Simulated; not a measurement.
# Au4Sn4K4, PBE: a self-consistent calculation at fixed positions

Program: an electronic-structure code (development build), plane waves with its own PAW datasets. The cell is a known structure type with other elements put in, then strained and with its atoms displaced. It was generated, and needn't be a real material.

## Input

Lengths are in Å, energies in eV and positions fractional. Keys for the starting density, mixing and convergence are left out.

```yaml
crystal:
  lattice:
    - [7.861182, 0.026124, 0.006533]
    - [0.028262, 8.91959, 0.170322]
    - [0.003959, 0.095395, 4.892871]
  atoms:
    - { symbol: Au, position: [0.210445, 0.370058, 0.272698] }
    - { symbol: Au, position: [0.801731, 0.629291, 0.768492] }
    - { symbol: Au, position: [0.709613, 0.121951, 0.254108] }
    - { symbol: Au, position: [0.28331, 0.861568, 0.757285] }
    - { symbol: Sn, position: [0.357436, 0.057252, 0.264798] }
    - { symbol: Sn, position: [0.658801, 0.947513, 0.739871] }
    - { symbol: Sn, position: [0.85398, 0.426232, 0.232466] }
    - { symbol: Sn, position: [0.143998, 0.549497, 0.745246] }
    - { symbol: K, position: [0.510457, 0.666723, 0.240563] }
    - { symbol: K, position: [0.517207, 0.336328, 0.768003] }
    - { symbol: K, position: [0.99469, 0.8342, 0.245319] }
    - { symbol: K, position: [0.019024, 0.155532, 0.749752] }
kpoints:
  mp_grid: { grid: [3, 2, 4], shift: [0.5, 0.0, 0.0] }
magnetization:
  spin_polarized: false
scf:
  occupations: { method: fermi_dirac }
  lower_state_search: "off"
hamiltonian:
  pseudopotentials: { kind: paw }
  xc: pbe
basis:
  ecutwfc: 420
```

## Result

- Free energy: -82848.7259 eV per cell, -6904.0605 eV per atom (its zero depends on the PAW datasets)
- Energy extrapolated to zero smearing: -82848.6674 eV per cell
- Valence electrons: 168
- k-points at the start of the run: 14
- Spin: not polarised

Electrons near each atom are the smooth valence density's integral over a sphere (radii in Å: Au 1.40, Sn 1.40, K 1.40). The spheres may overlap, only waves up to 11 Å⁻¹ are summed, and the values aren't ionic charges.

| Atom | Electrons |
|---|---|
| Au 1 | 17.79 |
| Au 2 | 17.80 |
| Au 3 | 17.82 |
| Au 4 | 17.76 |
| Sn 5 | 12.13 |
| Sn 6 | 12.14 |
| Sn 7 | 12.15 |
| Sn 8 | 12.15 |
| K 9 | 7.87 |
| K 10 | 7.87 |
| K 11 | 7.88 |
| K 12 | 7.88 |

Long-wave Fourier components of the smooth valence density, as its integral over the cell times exp(-iG·r), in electrons:

| h k l | d, Å | Re | Im |
|---|---|---|---|
| 0 1 0 | 8.914 | 0.74 | -0.61 |
| 1 0 0 | 7.861 | 2.63 | 0.99 |
| 1 1 0 | 5.915 | -22.5 | 2.37 |
| 1 -1 0 | 5.877 | -23.1 | 0.61 |
| 0 0 1 | 4.890 | 0.44 | 0.12 |
| 0 2 0 | 4.457 | 15.4 | 1.38 |
| 0 1 1 | 4.359 | -38.5 | 1.55 |
| 0 1 -1 | 4.219 | 33.4 | 4.41 |
| 1 0 1 | 4.155 | 1.43 | 6.74 |
| 1 0 -1 | 4.150 | -0.45 | 1.35 |
| 2 0 0 | 3.930 | -36.4 | -1.90 |
| 1 2 0 | 3.888 | 32.7 | 3.03 |
| 1 -2 0 | 3.867 | -32.2 | 0.59 |
| 1 1 1 | 3.819 | 8.94 | -2.10 |

This state isn't known to be the ground state.
